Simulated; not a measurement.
# Ru, r2SCAN: a self-consistent calculation at fixed positions

Program: an electronic-structure code (development build), plane waves with its own PAW datasets. The cell is a known structure type with other elements put in, then strained and with its atoms displaced. It was generated, and needn't be a real material.

## Input

Lengths are in Å, energies in eV and positions fractional. Keys for the starting density, mixing and convergence are left out.

```yaml
crystal:
  lattice:
    - [0.105417, 1.895306, 1.97498]
    - [1.944178, 0.04086, 2.039537]
    - [1.886076, 1.901762, 0.098961]
  atoms:
    - { symbol: Ru, position: [0.857399, 0.109919, 0.07538] }
kpoints:
  mp_grid: { grid: [8, 8, 8], shift: [0.0, 0.0, 0.0] }
magnetization:
  spin_polarized: false
scf:
  occupations: { method: fermi_dirac }
  lower_state_search: "off"
hamiltonian:
  pseudopotentials: { kind: paw }
  xc: r2scan
basis:
  ecutwfc: 500
```

## Result

- Free energy: -5890.5282 eV per cell, -5890.5282 eV per atom (its zero depends on the PAW datasets)
- Energy extrapolated to zero smearing: -5890.5136 eV per cell
- Valence electrons: 16
- k-points at the start of the run: 260
- Spin: not polarised

Electrons near each atom are the smooth valence density's integral over a sphere (radii in Å: Ru 1.40). The spheres may overlap, only waves up to 11 Å⁻¹ are summed, and the values aren't ionic charges.

| Atom | Electrons |
|---|---|
| Ru 1 | 15.43 |

Long-wave Fourier components of the smooth valence density, as its integral over the cell times exp(-iG·r), in electrons:

| h k l | d, Å | Re | Im |
|---|---|---|---|
| 1 1 1 | 2.285 | 6.79 | -1.87 |
| 0 1 0 | 2.220 | 5.20 | -4.30 |
| 0 0 1 | 2.134 | 5.65 | -2.90 |
| 1 0 0 | 2.122 | 3.93 | 4.91 |
| 1 1 0 | 1.952 | 5.38 | 1.12 |
| 1 0 1 | 1.877 | 4.67 | 2.10 |
| 0 1 1 | 1.857 | 1.98 | -4.60 |
| 1 2 1 | 1.407 | 1.49 | -2.12 |
| 2 1 1 | 1.364 | 1.88 | 1.37 |
| 0 1 -1 | 1.342 | 2.14 | -0.47 |
| 1 1 2 | 1.337 | 1.61 | -1.48 |
| 1 -1 0 | 1.305 | -0.03 | 2.00 |
| 1 0 -1 | 1.292 | 0.38 | 1.87 |
| 2 2 1 | 1.205 | 1.43 | -0.09 |

This state isn't known to be the ground state.
